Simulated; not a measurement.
# Pt8Eu4, a composed functional: a self-consistent calculation at fixed positions

Program: an electronic-structure code (development build), plane waves with its own PAW datasets. The cell is a slab in vacuum. It was generated, and needn't be a real material.

## Input

Lengths are in Å, energies in eV and positions fractional. Keys for the starting density, mixing and convergence are left out.

```yaml
crystal:
  lattice:
    - [5.562097, 0.0, 0.0]
    - [-0.080331, 5.424388, 0.0]
    - [0.0, 0.0, 18.61413]
  atoms:
    - { symbol: Pt, position: [0.035435, 0.179934, 0.175767] }
    - { symbol: Pt, position: [0.520545, 0.651582, 0.388262] }
    - { symbol: Pt, position: [0.823172, 0.411458, 0.079915] }
    - { symbol: Pt, position: [0.299958, 0.905028, 0.284522] }
    - { symbol: Pt, position: [0.784871, 0.909615, 0.08069] }
    - { symbol: Pt, position: [0.27677, 0.433427, 0.27893] }
    - { symbol: Pt, position: [0.531632, 0.169369, 0.179958] }
    - { symbol: Pt, position: [0.042255, 0.649045, 0.389292] }
    - { symbol: Eu, position: [0.299183, 0.690406, 0.132729] }
    - { symbol: Eu, position: [0.807875, 0.178419, 0.333018] }
    - { symbol: Eu, position: [0.348143, 0.182548, 0.029698] }
    - { symbol: Eu, position: [0.801503, 0.663023, 0.23639] }
kpoints:
  mp_grid: { grid: [3, 4, 1], shift: [0.0, 0.0, 0.0] }
magnetization:
  spin_polarized: false
scf:
  occupations: { method: fermi_dirac }
  lower_state_search: "off"
hamiltonian:
  pseudopotentials: { kind: paw }
  xc:
    exchange: { pbe: { weight: 1.0, kappa: 0.669, mu: 0.1578 } }
    correlation: lyp
basis:
  ecutwfc: 420
```

## Result

- Free energy: -133977.5640 eV per cell, -11164.7970 eV per atom (its zero depends on the PAW datasets)
- Energy extrapolated to zero smearing: -133975.8054 eV per cell
- Valence electrons: 212
- k-points at the start of the run: 7
- Spin: not polarised

Electrons near each atom are the smooth valence density's integral over a sphere (radii in Å: Pt 1.40, Eu 1.40). The spheres may overlap, only waves up to 11 Å⁻¹ are summed, and the values aren't ionic charges.

| Atom | Electrons |
|---|---|
| Pt 1 | 17.13 |
| Pt 2 | 16.86 |
| Pt 3 | 17.02 |
| Pt 4 | 17.05 |
| Pt 5 | 16.97 |
| Pt 6 | 17.10 |
| Pt 7 | 17.07 |
| Pt 8 | 16.87 |
| Eu 9 | 14.83 |
| Eu 10 | 14.73 |
| Eu 11 | 14.77 |
| Eu 12 | 14.82 |

Long-wave Fourier components of the smooth valence density, as its integral over the cell times exp(-iG·r), in electrons:

| h k l | d, Å | Re | Im |
|---|---|---|---|
| 0 0 1 | 18.614 | 33.0 | -153 |
| 0 0 2 | 9.307 | -38.6 | -19.5 |
| 0 0 3 | 6.205 | 16.0 | -28.7 |
| 1 0 0 | 5.561 | -0.42 | -1.56 |
| 0 1 0 | 5.424 | -6.14 | 0.05 |
| 1 0 1 | 5.329 | -6.12 | 6.20 |
| 1 0 -1 | 5.329 | 2.77 | 8.51 |
| 0 1 1 | 5.208 | 19.8 | -22.6 |
| 0 1 -1 | 5.208 | 15.8 | -32.5 |
| 1 0 2 | 4.774 | 10.1 | 11.8 |
| 1 0 -2 | 4.774 | -11.6 | 15.1 |
| 0 1 2 | 4.686 | -25.7 | -17.1 |
| 0 1 -2 | 4.686 | 24.5 | 19.1 |
| 0 0 4 | 4.654 | -23.8 | -22.3 |

This state isn't known to be the ground state.
